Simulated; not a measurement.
# KIn3Si2S8, LDA: a self-consistent calculation at fixed positions

Program: an electronic-structure code (development build), plane waves with its own PAW datasets. The cell is a known structure type with other elements put in, then strained and with its atoms displaced. It was generated, and needn't be a real material.

## Input

Lengths are in Å, energies in eV and positions fractional. Keys for the starting density, mixing and convergence are left out.

```yaml
crystal:
  lattice:
    - [3.879322, 6.737289, 0.039487]
    - [-3.772538, 6.675638, 0.028993]
    - [0.00845, 0.031839, 6.184153]
  atoms:
    - { symbol: K, position: [0.004684, 0.009644, 0.474378] }
    - { symbol: In, position: [0.480377, 0.506557, 0.000348] }
    - { symbol: In, position: [0.00854, 0.477217, 0.997864] }
    - { symbol: In, position: [0.508249, 0.976969, 0.983575] }
    - { symbol: Si, position: [0.650137, 0.65847, 0.570857] }
    - { symbol: Si, position: [0.34016, 0.290783, 0.35137] }
    - { symbol: S, position: [0.668194, 0.646695, 0.230402] }
    - { symbol: S, position: [0.31799, 0.350884, 0.760763] }
    - { symbol: S, position: [0.813246, 0.357018, 0.736629] }
    - { symbol: S, position: [0.842584, 0.799798, 0.786829] }
    - { symbol: S, position: [0.361163, 0.829605, 0.76154] }
    - { symbol: S, position: [0.160188, 0.631736, 0.246931] }
    - { symbol: S, position: [0.63037, 0.178601, 0.217935] }
    - { symbol: S, position: [0.16302, 0.165175, 0.25512] }
kpoints:
  mp_grid: { grid: [3, 3, 3], shift: [0.5, 0.0, 0.5] }
magnetization:
  spin_polarized: false
scf:
  occupations: { method: fermi_dirac, width: 0.0315 }
  lower_state_search: "off"
hamiltonian:
  pseudopotentials: { kind: paw }
  xc: lda
basis:
  ecutwfc: 420
```

## Result

- Free energy: -26047.3165 eV per cell, -1860.5226 eV per atom (its zero depends on the PAW datasets)
- Energy extrapolated to zero smearing: -26047.3099 eV per cell
- Valence electrons: 104
- k-points at the start of the run: 14
- Spin: not polarised

Electrons near each atom are the smooth valence density's integral over a sphere (radii in Å: K 1.40, In 1.40, Si 1.40, S 1.32). The spheres may overlap, only waves up to 11 Å⁻¹ are summed, and the values aren't ionic charges.

| Atom | Electrons |
|---|---|
| K 1 | 8.02 |
| In 2 | 11.55 |
| In 3 | 11.56 |
| In 4 | 11.54 |
| Si 5 | 3.54 |
| Si 6 | 3.64 |
| S 7 | 5.45 |
| S 8 | 5.26 |
| S 9 | 5.32 |
| S 10 | 5.27 |
| S 11 | 5.39 |
| S 12 | 5.31 |
| S 13 | 5.42 |
| S 14 | 5.44 |

Long-wave Fourier components of the smooth valence density, as its integral over the cell times exp(-iG·r), in electrons:

| h k l | d, Å | Re | Im |
|---|---|---|---|
| 1 1 0 | 6.706 | -9.31 | -2.61 |
| 1 0 0 | 6.692 | -8.02 | -1.81 |
| 0 1 0 | 6.600 | -9.87 | -0.30 |
| 0 0 1 | 6.184 | 24.4 | -0.89 |
| 1 1 1 | 4.569 | -12.2 | 0.65 |
| 1 0 1 | 4.559 | -18.6 | -2.11 |
| 1 0 -1 | 4.525 | -12.2 | 1.21 |
| 1 1 -1 | 4.523 | -18.6 | 3.46 |
| 0 1 1 | 4.519 | -19.1 | 0.90 |
| 0 1 -1 | 4.506 | -10.3 | 2.12 |
| 2 1 0 | 3.887 | 0.73 | -0.35 |
| 1 2 0 | 3.833 | 0.51 | -2.44 |
| 1 -1 0 | 3.826 | 0.80 | 3.35 |
| 2 2 0 | 3.353 | 13.5 | 1.07 |

This state isn't known to be the ground state.
